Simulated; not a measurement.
# Ba2CuBrO2, BLYP with spin-orbit coupling: a self-consistent calculation at fixed positions

Program: an electronic-structure code (development build), plane waves with its own PAW datasets. The cell is strained, with displaced atoms. It was generated, and needn't be a real material.

## Input

Lengths are in Å, energies in eV and positions fractional. Keys for the starting density, mixing and convergence are left out.

```yaml
crystal:
  lattice:
    - [4.162983, 0.0115, 0.047479]
    - [-2.071533, 3.698474, -0.024141]
    - [-1.969421, 1.227929, 9.63367]
  atoms:
    - { symbol: Ba, position: [0.786292, 0.29093, 0.241872] }
    - { symbol: Ba, position: [0.269282, 0.7373, 0.776499] }
    - { symbol: Cu, position: [0.487934, 0.514015, 0.503583] }
    - { symbol: Br, position: [0.007705, 0.00898, 0.999836] }
    - { symbol: O, position: [0.416414, 0.553481, 0.307945] }
    - { symbol: O, position: [0.645638, 0.503829, 0.689048] }
kpoints:
  mp_grid: { grid: [5, 5, 2], shift: [0.5, 0.5, 0.5] }
magnetization:
  noncollinear: true
  spin_orbit: true
scf:
  occupations: { method: gaussian, width: 0.0354 }
hamiltonian:
  pseudopotentials: { kind: paw_fr }
  xc: blyp
basis:
  ecutwfc: 420
```

## Result

- Free energy: -22522.4020 eV per cell, -3753.7337 eV per atom (its zero depends on the PAW datasets)
- Energy extrapolated to zero smearing: -22522.4020 eV per cell
- Valence electrons: 58
- k-points at the start of the run: 25
- Spin: spinor wavefunctions, with every site's spin moment under 0.01 μB

Electrons near each atom are the smooth valence density's integral over a sphere (radii in Å: Ba 1.40, Cu 1.40, Br 1.40, O 0.95). The spheres may overlap, only waves up to 11 Å⁻¹ are summed, and the values aren't ionic charges.

| Atom | Electrons |
|---|---|
| Ba 1 | 7.47 |
| Ba 2 | 7.47 |
| Cu 3 | 18.92 |
| Br 4 | 6.19 |
| O 5 | 5.68 |
| O 6 | 5.68 |

Long-wave Fourier components of the smooth valence density, as its integral over the cell times exp(-iG·r), in electrons:

| h k l | d, Å | Re | Im |
|---|---|---|---|
| 0 0 1 | 9.656 | -14.4 | 0.27 |
| 0 0 2 | 4.828 | 1.54 | 0.50 |
| 0 1 0 | 3.674 | -23.2 | 3.11 |
| 1 0 0 | 3.618 | -18.8 | 0.03 |
| 0 1 1 | 3.588 | 15.3 | -1.45 |
| 1 -1 -1 | 3.584 | -21.0 | -2.64 |
| 1 -1 0 | 3.529 | 16.6 | 3.25 |
| 1 0 -1 | 3.511 | 19.1 | 0.55 |
| 0 1 -1 | 3.298 | 28.5 | -1.83 |
| 1 0 1 | 3.276 | 23.0 | -0.58 |
| 0 0 3 | 3.219 | -5.61 | 1.74 |
| 1 -1 -2 | 3.213 | 26.2 | 3.33 |
| 0 1 2 | 3.120 | -6.16 | 0.93 |
| 1 -1 1 | 3.098 | -8.60 | -1.84 |

This state isn't known to be the ground state.
